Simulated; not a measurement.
# Ba2FeVO6, PBE: a self-consistent calculation at fixed positions

Program: an electronic-structure code (development build), plane waves with its own PAW datasets. The cell is a known structure type with other elements put in, at an estimated volume. It was generated, and needn't be a real material.

## Input

Lengths are in Å, energies in eV and positions fractional. Keys for the starting density, mixing and convergence are left out.

```yaml
crystal:
  lattice:
    - [0.0, 3.975567, 3.975567]
    - [3.975567, 0.0, 3.975567]
    - [3.975567, 3.975567, 0.0]
  atoms:
    - { symbol: Ba, position: [0.25, 0.25, 0.25] }
    - { symbol: Ba, position: [0.75, 0.75, 0.75] }
    - { symbol: Fe, position: [0.5, 0.5, 0.5] }
    - { symbol: V, position: [0.0, 0.0, 0.0] }
    - { symbol: O, position: [0.7568, 0.2432, 0.2432] }
    - { symbol: O, position: [0.2432, 0.7568, 0.2432] }
    - { symbol: O, position: [0.2432, 0.7568, 0.7568] }
    - { symbol: O, position: [0.7568, 0.2432, 0.7568] }
    - { symbol: O, position: [0.2432, 0.2432, 0.7568] }
    - { symbol: O, position: [0.7568, 0.7568, 0.2432] }
kpoints:
  mp_grid: { grid: [4, 4, 4], shift: [0.0, 0.0, 0.0] }
magnetization:
  spin_polarized: false
scf:
  occupations: { method: fermi_dirac }
  lower_state_search: "off"
hamiltonian:
  pseudopotentials: { kind: paw }
  xc: pbe
basis:
  ecutwfc: 420
```

## Result

- Free energy: -22704.2583 eV per cell, -2270.4258 eV per atom (its zero depends on the PAW datasets)
- Energy extrapolated to zero smearing: -22704.1552 eV per cell
- Valence electrons: 85
- k-points at the start of the run: 8
- Spin: not polarised

Electrons near each atom are the smooth valence density's integral over a sphere (radii in Å: Ba 1.40, Fe 1.40, V 1.40, O 0.95). The spheres may overlap, only waves up to 11 Å⁻¹ are summed, and the values aren't ionic charges.

| Atom | Electrons |
|---|---|
| Ba 1 | 7.44 |
| Ba 2 | 7.44 |
| Fe 3 | 15.88 |
| V 4 | 13.29 |
| O 5 | 5.65 |
| O 6 | 5.65 |
| O 7 | 5.65 |
| O 8 | 5.65 |
| O 9 | 5.65 |
| O 10 | 5.65 |

Long-wave Fourier components of the smooth valence density, as its integral over the cell times exp(-iG·r), in electrons:

| h k l | d, Å | Re | Im |
|---|---|---|---|
| 0 0 1 | 4.591 | -1.81 | 0.00 |
| 0 1 0 | 4.591 | -1.81 | 0.00 |
| 1 0 0 | 4.591 | -1.81 | 0.00 |
| 1 1 1 | 4.591 | -1.81 | 0.00 |
| 0 1 1 | 3.976 | 22.2 | 0.00 |
| 1 0 1 | 3.976 | 22.2 | 0.00 |
| 1 1 0 | 3.976 | 22.2 | 0.00 |
| 1 2 1 | 2.811 | 16.1 | 0.00 |
| 2 1 1 | 2.811 | 16.1 | 0.00 |
| 0 1 -1 | 2.811 | 16.1 | 0.00 |
| 1 0 -1 | 2.811 | 16.1 | 0.00 |
| 1 1 2 | 2.811 | 16.1 | 0.00 |
| 1 -1 0 | 2.811 | 16.1 | 0.00 |
| 0 1 2 | 2.397 | -3.33 | 0.00 |

This state isn't known to be the ground state.
